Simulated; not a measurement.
# HgSb4SnRb2, a composed functional: a self-consistent calculation at fixed positions

Program: an electronic-structure code (development build), plane waves with its own PAW datasets. The cell is a known structure type with other elements put in, at an estimated volume. It was generated, and needn't be a real material.

## Input

Lengths are in Å, energies in eV and positions fractional. Keys for the starting density, mixing and convergence are left out.

```yaml
crystal:
  lattice:
    - [-4.269674, 4.269674, 3.581441]
    - [4.269674, -4.269674, 3.581441]
    - [4.269674, 4.269674, -3.581441]
  atoms:
    - { symbol: Hg, position: [0.0, 0.0, 0.0] }
    - { symbol: Sb, position: [0.4297, 0.4297, 0.3422] }
    - { symbol: Sb, position: [0.5703, 0.9125, 0.0] }
    - { symbol: Sb, position: [0.0875, 0.0875, 0.6578] }
    - { symbol: Sb, position: [0.9125, 0.5703, 0.0] }
    - { symbol: Sn, position: [0.5, 0.5, 0.0] }
    - { symbol: Rb, position: [0.0, 0.5, 0.5] }
    - { symbol: Rb, position: [0.5, 0.0, 0.5] }
kpoints:
  mp_grid: { grid: [4, 4, 3], shift: [0.5, 0.5, 0.5] }
magnetization:
  spin_polarized: false
scf:
  occupations: { method: fermi_dirac, width: 0.0203 }
  lower_state_search: "off"
hamiltonian:
  pseudopotentials: { kind: paw }
  xc: { exchange: r2scan, correlation: pbe }
basis:
  ecutwfc: 500
```

## Result

- Free energy: -52413.7147 eV per cell, -6551.7143 eV per atom (its zero depends on the PAW datasets)
- Energy extrapolated to zero smearing: -52413.7095 eV per cell
- Valence electrons: 112
- k-points at the start of the run: 16
- Spin: not polarised

Electrons near each atom are the smooth valence density's integral over a sphere (radii in Å: Hg 1.40, Sb 1.40, Sn 1.40, Rb 1.40). The spheres may overlap, only waves up to 11 Å⁻¹ are summed, and the values aren't ionic charges.

| Atom | Electrons |
|---|---|
| Hg 1 | 18.67 |
| Sb 2 | 13.10 |
| Sb 3 | 13.10 |
| Sb 4 | 13.10 |
| Sb 5 | 13.10 |
| Sn 6 | 12.40 |
| Rb 7 | 7.51 |
| Rb 8 | 7.51 |

Long-wave Fourier components of the smooth valence density, as its integral over the cell times exp(-iG·r), in electrons:

| h k l | d, Å | Re | Im |
|---|---|---|---|
| 0 0 1 | 6.038 | 26.9 | 0.00 |
| 1 -1 0 | 6.038 | 26.9 | 0.00 |
| 0 1 0 | 5.488 | 4.29 | 0.00 |
| 0 1 -1 | 5.488 | 4.29 | 0.00 |
| 1 0 0 | 5.488 | 4.29 | 0.00 |
| 1 0 -1 | 5.488 | 4.29 | 0.00 |
| 1 -1 1 | 4.270 | 13.0 | 0.00 |
| 1 -1 -1 | 4.270 | 13.0 | 0.00 |
| 1 1 -1 | 3.581 | -6.85 | -0.01 |
| 0 1 1 | 3.370 | 5.24 | 28.5 |
| 0 1 -2 | 3.370 | 5.25 | 28.5 |
| 1 0 1 | 3.370 | 5.24 | 28.5 |
| 1 0 -2 | 3.370 | 5.25 | 28.5 |
| 1 -2 0 | 3.370 | 5.24 | 28.5 |

This state isn't known to be the ground state.
